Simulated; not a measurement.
# Sr2Fe2O4, PBE: a self-consistent calculation at fixed positions

Program: an electronic-structure code (development build), plane waves with its own PAW datasets. The cell is a slab in vacuum. It was generated, and needn't be a real material.

## Input

Lengths are in Å, energies in eV and positions fractional. Keys for the starting density, mixing and convergence are left out.

```yaml
crystal:
  lattice:
    - [3.83341, 0.0, 0.0]
    - [-0.024916, 3.38265, 0.0]
    - [0.0, 0.0, 17.44763]
  atoms:
    - { symbol: Sr, position: [0.488875, 0.501956, 0.056745] }
    - { symbol: Sr, position: [0.500036, 0.463898, 0.279776] }
    - { symbol: Fe, position: [0.996197, 0.995876, 0.167067] }
    - { symbol: Fe, position: [0.970196, 0.959646, 0.392675] }
    - { symbol: O, position: [0.988422, 0.980017, 0.060884] }
    - { symbol: O, position: [0.979255, 0.980645, 0.285874] }
    - { symbol: O, position: [0.495614, 0.988583, 0.165647] }
    - { symbol: O, position: [0.504866, 0.966528, 0.399624] }
kpoints:
  mp_grid: { grid: [5, 5, 1], shift: [0.0, 0.0, 0.0] }
magnetization:
  spin_polarized: false
scf:
  occupations: { method: fermi_dirac }
  lower_state_search: "off"
hamiltonian:
  pseudopotentials: { kind: paw }
  xc: pbe
basis:
  ecutwfc: 420
```

## Result

- Free energy: -18321.1540 eV per cell, -2290.1443 eV per atom (its zero depends on the PAW datasets)
- Energy extrapolated to zero smearing: -18320.9537 eV per cell
- Valence electrons: 76
- k-points at the start of the run: 13
- Spin: not polarised

Electrons near each atom are the smooth valence density's integral over a sphere (radii in Å: Sr 1.40, Fe 1.40, O 0.95). The spheres may overlap, only waves up to 11 Å⁻¹ are summed, and the values aren't ionic charges.

| Atom | Electrons |
|---|---|
| Sr 1 | 8.15 |
| Sr 2 | 8.19 |
| Fe 3 | 16.32 |
| Fe 4 | 16.07 |
| O 5 | 5.67 |
| O 6 | 5.69 |
| O 7 | 5.70 |
| O 8 | 5.60 |

Long-wave Fourier components of the smooth valence density, as its integral over the cell times exp(-iG·r), in electrons:

| h k l | d, Å | Re | Im |
|---|---|---|---|
| 0 0 1 | 17.448 | 5.15 | -53.3 |
| 0 0 2 | 8.724 | -8.00 | -2.04 |
| 0 0 3 | 5.816 | 1.75 | -19.4 |
| 0 0 4 | 4.362 | -16.4 | 4.26 |
| 1 0 0 | 3.833 | 13.4 | 3.32 |
| 1 0 1 | 3.744 | -0.10 | -12.4 |
| 1 0 -1 | 3.744 | -4.79 | 8.33 |
| 1 0 2 | 3.509 | -5.03 | 0.89 |
| 1 0 -2 | 3.509 | 0.04 | -1.20 |
| 0 0 5 | 3.490 | 13.8 | 2.21 |
| 0 1 0 | 3.383 | 32.1 | 4.69 |
| 0 1 1 | 3.321 | -2.19 | -25.9 |
| 0 1 -1 | 3.321 | -7.49 | 21.8 |
| 1 0 3 | 3.201 | -1.99 | -5.04 |

This state isn't known to be the ground state.
